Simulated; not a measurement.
# HoCd, PBE: a self-consistent calculation at fixed positions

Program: an electronic-structure code (development build), plane waves with its own PAW datasets. The cell is a known structure type with other elements put in, then strained and with its atoms displaced. It was generated, and needn't be a real material.

## Input

Lengths are in Å, energies in eV and positions fractional. Keys for the starting density, mixing and convergence are left out.

```yaml
crystal:
  lattice:
    - [3.85863, -0.00873, 0.000806]
    - [-0.00873, 3.790873, -0.057452]
    - [0.000806, -0.057452, 4.013735]
  atoms:
    - { symbol: Ho, position: [0.987505, 0.986082, 0.013847], spin: 4.0 }
    - { symbol: Cd, position: [0.562071, 0.511514, 0.425628] }
kpoints:
  mp_grid: { grid: [5, 5, 5], shift: [0.5, 0.5, 0.0] }
magnetization:
  spin_polarized: true
scf:
  occupations: { method: fermi_dirac, width: 0.1285 }
hamiltonian:
  pseudopotentials: { kind: paw }
  xc: pbe
basis:
  ecutwfc: 420
```

## Result

- Free energy: -19574.3168 eV per cell, -9787.1584 eV per atom (its zero depends on the PAW datasets)
- Energy extrapolated to zero smearing: -19574.1913 eV per cell
- Valence electrons: 41
- k-points at the start of the run: 63
- Spin: collinear
- Total spin moment of the cell: about 3.5 μB

Electrons near each atom are the smooth valence density's integral over a sphere (radii in Å: Ho 1.40, Cd 1.40). The spheres may overlap, only waves up to 11 Å⁻¹ are summed, and the values aren't ionic charges. The spin moments are the program's own, from other spheres that don't overlap.

| Atom | Electrons | Spin moment, μB |
|---|---|---|
| Ho 1 | 18.82 | 3.46 |
| Cd 2 | 18.78 | 0.00 |

Long-wave Fourier components of the smooth valence density, as its integral over the cell times exp(-iG·r), in electrons:

| h k l | d, Å | Re | Im |
|---|---|---|---|
| 0 0 1 | 4.012 | 1.72 | -8.54 |
| 1 0 0 | 3.859 | 1.18 | 7.16 |
| 0 1 0 | 3.790 | 0.03 | 2.47 |
| 0 1 -1 | 2.796 | 23.6 | -4.34 |
| 1 0 1 | 2.782 | 25.5 | 0.87 |
| 1 0 -1 | 2.781 | 20.9 | -7.50 |
| 0 1 1 | 2.715 | 24.1 | 4.81 |
| 1 -1 0 | 2.710 | 24.4 | -4.01 |
| 1 1 0 | 2.698 | 23.5 | -3.47 |
| 1 -1 1 | 2.268 | 0.38 | -2.62 |
| 1 1 -1 | 2.260 | 4.22 | 11.1 |
| 1 -1 -1 | 2.224 | 3.32 | 8.15 |
| 1 1 1 | 2.217 | 0.27 | 0.79 |
| 0 0 2 | 2.006 | 14.8 | 5.80 |

This state isn't known to be the ground state. An open f shell has many self-consistent states, and a run often ends in a higher one.
